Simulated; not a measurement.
# N2V4O8, r2SCAN +U: a self-consistent calculation at fixed positions

Program: an electronic-structure code (development build), plane waves with its own PAW datasets. The cell is a known structure type with other elements put in, at an estimated volume. It was generated, and needn't be a real material.

## Input

Lengths are in Å, energies in eV and positions fractional. Keys for the starting density, mixing and convergence are left out.

```yaml
crystal:
  lattice:
    - [0.0, 3.94776313, 3.94776313]
    - [3.94776313, 0.0, 3.94776313]
    - [3.94776313, 3.94776313, 0.0]
  atoms:
    - { symbol: "N", position: [0.0, 0.0, 0.0] }
    - { symbol: "N", position: [0.25, 0.25, 0.25] }
    - { symbol: V, position: [0.625, 0.625, 0.625] }
    - { symbol: V, position: [0.125, 0.625, 0.625] }
    - { symbol: V, position: [0.625, 0.625, 0.125] }
    - { symbol: V, position: [0.625, 0.125, 0.625] }
    - { symbol: O, position: [0.376, 0.376, 0.376] }
    - { symbol: O, position: [0.378, 0.874, 0.874] }
    - { symbol: O, position: [0.376, 0.376, 0.872] }
    - { symbol: O, position: [0.874, 0.378, 0.874] }
    - { symbol: O, position: [0.872, 0.376, 0.376] }
    - { symbol: O, position: [0.874, 0.874, 0.874] }
    - { symbol: O, position: [0.376, 0.872, 0.376] }
    - { symbol: O, position: [0.874, 0.874, 0.378] }
kpoints:
  mp_grid: { grid: [4, 4, 4], shift: [0.0, 0.0, 0.0] }
magnetization:
  spin_polarized: false
scf:
  occupations: { method: fermi_dirac }
  lower_state_search: "off"
hamiltonian:
  pseudopotentials: { kind: paw }
  xc: r2scan
  hubbard:
    projectors: all-electron-ortho-atomic
    sites: [{ species: V, l: d, u: 2.34, j: 0.97 }]
basis:
  ecutwfc: 500
```

## Result

- Free energy: -16972.6380 eV per cell, -1212.3313 eV per atom (its zero depends on the PAW datasets)
- Energy extrapolated to zero smearing: -16972.5052 eV per cell
- Valence electrons: 110
- k-points at the start of the run: 8
- Spin: not polarised

Electrons near each atom are the smooth valence density's integral over a sphere (radii in Å: N 1.02, V 1.40, O 0.95). The spheres may overlap, only waves up to 11 Å⁻¹ are summed, and the values aren't ionic charges.

| Atom | Electrons |
|---|---|
| N 1 | 4.49 |
| N 2 | 4.49 |
| V 3 | 13.35 |
| V 4 | 13.35 |
| V 5 | 13.35 |
| V 6 | 13.35 |
| O 7 | 5.77 |
| O 8 | 5.77 |
| O 9 | 5.77 |
| O 10 | 5.77 |
| O 11 | 5.77 |
| O 12 | 5.77 |
| O 13 | 5.77 |
| O 14 | 5.77 |

Eigenvalues of the Hubbard occupation matrices (for one spin):

- V 3 3d: 0.25 0.25 0.41 0.41 0.45
- V 4 3d: 0.25 0.25 0.41 0.41 0.45
- V 5 3d: 0.25 0.25 0.41 0.41 0.45
- V 6 3d: 0.25 0.25 0.41 0.41 0.45

Long-wave Fourier components of the smooth valence density, as its integral over the cell times exp(-iG·r), in electrons:

| h k l | d, Å | Re | Im |
|---|---|---|---|
| 0 1 0 | 4.559 | -11.0 | 11.0 |
| 1 0 0 | 4.559 | -11.0 | 11.0 |
| 0 0 1 | 4.559 | -11.0 | 11.0 |
| 1 1 1 | 4.559 | -11.0 | -11.0 |
| 0 1 -1 | 2.792 | 5.80 | 0.00 |
| 1 0 -1 | 2.792 | 5.80 | 0.00 |
| 1 2 1 | 2.792 | 5.80 | 0.00 |
| 1 -1 0 | 2.792 | 5.80 | 0.00 |
| 2 1 1 | 2.792 | 5.80 | 0.00 |
| 1 1 2 | 2.792 | 5.80 | 0.00 |
| 1 2 0 | 2.381 | 12.0 | 12.0 |
| 2 1 0 | 2.381 | 12.0 | 12.0 |
| 0 2 1 | 2.381 | 12.0 | 12.0 |
| 1 1 -1 | 2.381 | 12.0 | -12.0 |

This state isn't known to be the ground state.
